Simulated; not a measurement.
# Mg2F6Fe2, r2SCAN: a self-consistent calculation at fixed positions

Program: an electronic-structure code (development build), plane waves with its own PAW datasets. The cell is a known structure type with other elements put in, at an estimated volume. It was generated, and needn't be a real material.

## Input

Lengths are in Å, energies in eV and positions fractional. Keys for the starting density, mixing and convergence are left out.

```yaml
crystal:
  lattice:
    - [3.65319235, 3.65319235, 0.0]
    - [3.65319235, -3.65319235, 0.0]
    - [0.0, 0.0, 3.65319235]
  atoms:
    - { symbol: Mg, position: [0.0, 0.0, 0.0], spin: 0.0 }
    - { symbol: Mg, position: [0.5, 0.5, 0.0], spin: 0.0 }
    - { symbol: F, position: [0.0, 0.5, 0.0], spin: 0.0 }
    - { symbol: F, position: [0.5, 0.0, 0.0], spin: 0.0 }
    - { symbol: F, position: [0.25, 0.75, 0.5], spin: 0.0 }
    - { symbol: F, position: [0.75, 0.25, 0.5], spin: 0.0 }
    - { symbol: F, position: [0.25, 0.25, 0.5], spin: 0.0 }
    - { symbol: F, position: [0.75, 0.75, 0.5], spin: 0.0 }
    - { symbol: Fe, position: [0.0, 0.5, 0.5], spin: 4.0 }
    - { symbol: Fe, position: [0.5, 0.0, 0.5], spin: 4.0 }
kpoints:
  mp_grid: { grid: [4, 4, 5], shift: [0.0, 0.0, 0.0] }
magnetization:
  spin_polarized: true
scf:
  occupations: { method: fermi_dirac, width: 0.0902 }
hamiltonian:
  pseudopotentials: { kind: paw }
  xc: r2scan
basis:
  ecutwfc: 500
```

## Result

- Free energy: -17680.2322 eV per cell, -1768.0232 eV per atom (its zero depends on the PAW datasets)
- Energy extrapolated to zero smearing: -17680.1967 eV per cell
- Valence electrons: 94
- k-points at the start of the run: 42 (the crystal's symmetry wasn't imposed)
- Spin: collinear
- Total spin moment of the cell: about 0.3 μB

Electrons near each atom are the smooth valence density's integral over a sphere (radii in Å: Mg 1.40, F 0.96, Fe 1.40). The spheres may overlap, only waves up to 11 Å⁻¹ are summed, and the values aren't ionic charges. The spin moments are the program's own, from other spheres that don't overlap.

| Atom | Electrons | Spin moment, μB |
|---|---|---|
| Mg 1 | 8.74 | 0.00 |
| Mg 2 | 8.74 | 0.00 |
| F 3 | 6.88 | 0.00 |
| F 4 | 6.88 | 0.00 |
| F 5 | 6.88 | 0.00 |
| F 6 | 6.88 | 0.00 |
| F 7 | 6.88 | 0.00 |
| F 8 | 6.88 | 0.00 |
| Fe 9 | 17.85 | 0.12 |
| Fe 10 | 17.85 | 0.12 |

Long-wave Fourier components of the smooth valence density, as its integral over the cell times exp(-iG·r), in electrons:

| h k l | d, Å | Re | Im |
|---|---|---|---|
| 0 0 1 | 3.653 | -21.8 | 0.00 |
| 1 1 0 | 3.653 | -21.8 | 0.00 |
| 1 -1 0 | 3.653 | -21.8 | 0.00 |
| 0 2 0 | 2.583 | 24.1 | 0.00 |
| 1 1 1 | 2.583 | 24.1 | 0.00 |
| 1 1 -1 | 2.583 | 24.1 | 0.00 |
| 1 -1 1 | 2.583 | 24.1 | 0.00 |
| 1 -1 -1 | 2.583 | 24.1 | 0.00 |
| 2 0 0 | 2.583 | 24.1 | 0.00 |
| 0 2 1 | 2.109 | 19.3 | 0.00 |
| 0 2 -1 | 2.109 | 19.3 | 0.00 |
| 2 0 1 | 2.109 | 19.3 | 0.00 |
| 2 0 -1 | 2.109 | 19.3 | 0.00 |
| 0 0 2 | 1.827 | 47.9 | 0.00 |

This state isn't known to be the ground state.
